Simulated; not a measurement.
# Os6Ta2H2B2Ga2Ca2, PBEsol: a self-consistent calculation at fixed positions

Program: an electronic-structure code (development build), plane waves with its own PAW datasets. The cell is a stack of two films. It was generated, and needn't be a real material.

## Input

Lengths are in Å, energies in eV and positions fractional. Keys for the starting density, mixing and convergence are left out.

```yaml
crystal:
  lattice:
    - [3.825769, -0.074674, 0.002051]
    - [0.079707, -4.180698, 0.010386]
    - [0.007731, -0.036679, 14.453033]
  atoms:
    - { symbol: Os, position: [0.649513, 0.436383, 0.17532] }
    - { symbol: Os, position: [0.640671, 0.458282, 0.409831] }
    - { symbol: Os, position: [0.144215, 0.456418, 0.05259] }
    - { symbol: Os, position: [0.14303, 0.477138, 0.299916] }
    - { symbol: Os, position: [0.200111, 0.972433, 0.180188] }
    - { symbol: Os, position: [0.155144, 0.980718, 0.413271] }
    - { symbol: Ta, position: [0.655418, 0.943017, 0.056395] }
    - { symbol: Ta, position: [0.659875, 0.964804, 0.291339] }
    - { symbol: H, position: [0.050752, 0.13473, 0.539303] }
    - { symbol: H, position: [0.565365, 0.155753, 0.768576] }
    - { symbol: B, position: [0.009648, 0.662427, 0.698904] }
    - { symbol: B, position: [0.508738, 0.637627, 0.954066] }
    - { symbol: Ga, position: [0.039877, 0.500916, 0.526948] }
    - { symbol: Ga, position: [0.560515, 0.480878, 0.797747] }
    - { symbol: Ca, position: [0.539872, 0.076633, 0.615994] }
    - { symbol: Ca, position: [0.016234, 0.060732, 0.863879] }
kpoints:
  mp_grid: { grid: [5, 4, 2], shift: [0.0, 0.0, 0.5] }
magnetization:
  spin_polarized: false
scf:
  occupations: { method: fermi_dirac, width: 0.1089 }
  lower_state_search: "off"
hamiltonian:
  pseudopotentials: { kind: paw }
  xc: pbesol
basis:
  ecutwfc: 420
```

## Result

- Free energy: -98524.7656 eV per cell, -6157.7978 eV per atom (its zero depends on the PAW datasets)
- Energy extrapolated to zero smearing: -98524.5540 eV per cell
- Valence electrons: 176
- k-points at the start of the run: 20
- Spin: not polarised

Electrons near each atom are the smooth valence density's integral over a sphere (radii in Å: Os 1.40, Ta 1.40, H 0.66, B 1.15, Ga 1.40, Ca 1.40). The spheres may overlap, only waves up to 11 Å⁻¹ are summed, and the values aren't ionic charges.

| Atom | Electrons |
|---|---|
| Os 1 | 15.37 |
| Os 2 | 15.28 |
| Os 3 | 15.07 |
| Os 4 | 15.43 |
| Os 5 | 15.48 |
| Os 6 | 15.13 |
| Ta 7 | 11.66 |
| Ta 8 | 12.03 |
| H 9 | 0.72 |
| H 10 | 0.77 |
| B 11 | 2.28 |
| B 12 | 2.84 |
| Ga 13 | 12.68 |
| Ga 14 | 12.44 |
| Ca 15 | 8.54 |
| Ca 16 | 8.59 |

Long-wave Fourier components of the smooth valence density, as its integral over the cell times exp(-iG·r), in electrons:

| h k l | d, Å | Re | Im |
|---|---|---|---|
| 0 0 1 | 14.453 | -2.95 | -47.9 |
| 0 0 2 | 7.226 | -5.24 | 3.39 |
| 0 0 3 | 4.818 | -11.4 | -15.6 |
| 0 1 0 | 4.178 | -14.3 | -9.01 |
| 0 1 1 | 4.019 | 4.87 | 0.93 |
| 0 1 -1 | 4.009 | 2.31 | 2.60 |
| 1 0 0 | 3.824 | 1.18 | -3.34 |
| 1 0 1 | 3.697 | -13.6 | -4.00 |
| 1 0 -1 | 3.696 | 1.32 | 6.89 |
| 0 1 2 | 3.625 | -3.18 | -1.84 |
| 0 0 4 | 3.613 | -5.77 | -13.9 |
| 0 1 -2 | 3.609 | -2.41 | 4.62 |
| 1 0 2 | 3.381 | 14.0 | -1.44 |
| 1 0 -2 | 3.378 | 15.7 | -8.97 |

This state isn't known to be the ground state.
